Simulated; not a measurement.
# Ni4Ge2O8, a composed functional: a self-consistent calculation at fixed positions

Program: an electronic-structure code (development build), plane waves with its own PAW datasets. The cell is a known structure type with other elements put in, at an estimated volume. It was generated, and needn't be a real material.

## Input

Lengths are in Å, energies in eV and positions fractional. Keys for the starting density, mixing and convergence are left out.

```yaml
crystal:
  lattice:
    - [0.0, 4.09345109, 4.09345109]
    - [4.09345109, 0.0, 4.09345109]
    - [4.09345109, 4.09345109, 0.0]
  atoms:
    - { symbol: Ni, position: [0.625, 0.625, 0.625] }
    - { symbol: Ni, position: [0.125, 0.625, 0.625] }
    - { symbol: Ni, position: [0.625, 0.625, 0.125] }
    - { symbol: Ni, position: [0.625, 0.125, 0.625] }
    - { symbol: Ge, position: [0.0, 0.0, 0.0] }
    - { symbol: Ge, position: [0.25, 0.25, 0.25] }
    - { symbol: O, position: [0.368, 0.368, 0.368] }
    - { symbol: O, position: [0.354, 0.882, 0.882] }
    - { symbol: O, position: [0.368, 0.368, 0.896] }
    - { symbol: O, position: [0.882, 0.354, 0.882] }
    - { symbol: O, position: [0.896, 0.368, 0.368] }
    - { symbol: O, position: [0.882, 0.882, 0.882] }
    - { symbol: O, position: [0.368, 0.896, 0.368] }
    - { symbol: O, position: [0.882, 0.882, 0.354] }
kpoints:
  mp_grid: { grid: [4, 4, 4], shift: [0.0, 0.0, 0.0] }
magnetization:
  spin_polarized: false
scf:
  occupations: { method: fermi_dirac, width: 0.0585 }
  lower_state_search: "off"
hamiltonian:
  pseudopotentials: { kind: paw }
  xc: { exchange: { slater: 0.4, rpw86: 0.6 }, correlation: pbe }
basis:
  ecutwfc: 420
```

## Result

- Free energy: -36298.5456 eV per cell, -2592.7533 eV per atom (its zero depends on the PAW datasets)
- Energy extrapolated to zero smearing: -36298.4019 eV per cell
- Valence electrons: 148
- k-points at the start of the run: 8
- Spin: not polarised

Electrons near each atom are the smooth valence density's integral over a sphere (radii in Å: Ni 1.38, Ge 1.40, O 0.95). The spheres may overlap, only waves up to 11 Å⁻¹ are summed, and the values aren't ionic charges.

| Atom | Electrons |
|---|---|
| Ni 1 | 17.64 |
| Ni 2 | 17.64 |
| Ni 3 | 17.64 |
| Ni 4 | 17.64 |
| Ge 5 | 16.14 |
| Ge 6 | 16.14 |
| O 7 | 5.78 |
| O 8 | 5.78 |
| O 9 | 5.78 |
| O 10 | 5.78 |
| O 11 | 5.78 |
| O 12 | 5.78 |
| O 13 | 5.78 |
| O 14 | 5.78 |

Long-wave Fourier components of the smooth valence density, as its integral over the cell times exp(-iG·r), in electrons:

| h k l | d, Å | Re | Im |
|---|---|---|---|
| 0 0 1 | 4.727 | -8.76 | 8.76 |
| 0 1 0 | 4.727 | -8.76 | 8.76 |
| 1 0 0 | 4.727 | -8.76 | 8.76 |
| 1 1 1 | 4.727 | -8.76 | -8.76 |
| 1 2 1 | 2.894 | 18.8 | 0.00 |
| 2 1 1 | 2.894 | 18.8 | 0.00 |
| 0 1 -1 | 2.894 | 18.8 | 0.00 |
| 1 0 -1 | 2.894 | 18.8 | 0.00 |
| 1 1 2 | 2.894 | 18.8 | 0.00 |
| 1 -1 0 | 2.894 | 18.8 | 0.00 |
| 0 1 2 | 2.468 | 26.2 | 26.2 |
| 0 2 1 | 2.468 | 26.2 | 26.2 |
| 1 0 2 | 2.468 | 26.2 | 26.2 |
| 1 1 -1 | 2.468 | 26.2 | -26.2 |

This state isn't known to be the ground state.
